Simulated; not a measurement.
# Sc6Ge6Rh4, a composed functional: a self-consistent calculation at fixed positions

Program: an electronic-structure code (development build), plane waves with its own PAW datasets. The cell is a known structure type with other elements put in, at an estimated volume. It was generated, and needn't be a real material.

## Input

Lengths are in Å, energies in eV and positions fractional. Keys for the starting density, mixing and convergence are left out.

```yaml
crystal:
  lattice:
    - [4.109541, 0.0, 0.0]
    - [2.054771, -5.003402, 0.0]
    - [0.0, 0.0, -13.345428]
  atoms:
    - { symbol: Sc, position: [0.141, 0.718, 0.75] }
    - { symbol: Sc, position: [0.859, 0.282, 0.25] }
    - { symbol: Ge, position: [0.85, 0.3, 0.75] }
    - { symbol: Ge, position: [0.15, 0.7, 0.25] }
    - { symbol: Ge, position: [0.1203, 0.7594, 0.9596] }
    - { symbol: Ge, position: [0.8797, 0.2406, 0.4596] }
    - { symbol: Ge, position: [0.8797, 0.2406, 0.0404] }
    - { symbol: Ge, position: [0.1203, 0.7594, 0.5404] }
    - { symbol: Sc, position: [0.417, 0.166, 0.8895] }
    - { symbol: Sc, position: [0.583, 0.834, 0.3895] }
    - { symbol: Sc, position: [0.583, 0.834, 0.1105] }
    - { symbol: Sc, position: [0.417, 0.166, 0.6105] }
    - { symbol: Rh, position: [0.7099, 0.5802, 0.9055] }
    - { symbol: Rh, position: [0.2901, 0.4198, 0.4055] }
    - { symbol: Rh, position: [0.2901, 0.4198, 0.0945] }
    - { symbol: Rh, position: [0.7099, 0.5802, 0.5945] }
kpoints:
  mp_grid: { grid: [5, 4, 2], shift: [0.5, 0.5, 0.0] }
magnetization:
  spin_polarized: false
scf:
  occupations: { method: gaussian, width: 0.0507 }
  lower_state_search: "off"
hamiltonian:
  pseudopotentials: { kind: paw }
  xc: { exchange: r2scan, correlation: pbesol }
basis:
  ecutwfc: 500
```

## Result

- Free energy: -64421.6851 eV per cell, -4026.3553 eV per atom (its zero depends on the PAW datasets)
- Energy extrapolated to zero smearing: -64421.6806 eV per cell
- Valence electrons: 218
- k-points at the start of the run: 20
- Spin: not polarised

Electrons near each atom are the smooth valence density's integral over a sphere (radii in Å: Sc 1.40, Ge 1.40, Rh 1.40). The spheres may overlap, only waves up to 11 Å⁻¹ are summed, and the values aren't ionic charges.

| Atom | Electrons |
|---|---|
| Sc 1 | 9.44 |
| Sc 2 | 9.44 |
| Ge 3 | 13.31 |
| Ge 4 | 13.31 |
| Ge 5 | 13.52 |
| Ge 6 | 13.52 |
| Ge 7 | 13.52 |
| Ge 8 | 13.52 |
| Sc 9 | 9.49 |
| Sc 10 | 9.49 |
| Sc 11 | 9.49 |
| Sc 12 | 9.49 |
| Rh 13 | 16.66 |
| Rh 14 | 16.66 |
| Rh 15 | 16.66 |
| Rh 16 | 16.66 |

Long-wave Fourier components of the smooth valence density, as its integral over the cell times exp(-iG·r), in electrons:

| h k l | d, Å | Re | Im |
|---|---|---|---|
| 0 0 2 | 6.673 | 29.9 | 0.00 |
| 0 1 0 | 5.003 | -40.8 | 0.00 |
| 0 1 1 | 4.685 | -2.30 | 0.00 |
| 0 1 -1 | 4.685 | 2.30 | 0.00 |
| 0 1 2 | 4.003 | -1.88 | 0.00 |
| 0 1 -2 | 4.003 | -1.88 | 0.00 |
| 1 0 0 | 3.801 | 15.5 | 0.00 |
| 1 1 0 | 3.801 | 15.5 | 0.00 |
| 1 0 1 | 3.656 | -16.3 | 0.00 |
| 1 0 -1 | 3.656 | 16.3 | 0.00 |
| 1 1 1 | 3.656 | 16.3 | 0.00 |
| 1 1 -1 | 3.656 | -16.3 | 0.00 |
| 0 0 4 | 3.336 | -3.41 | 0.00 |
| 0 1 3 | 3.325 | -36.2 | 0.00 |

This state isn't known to be the ground state.
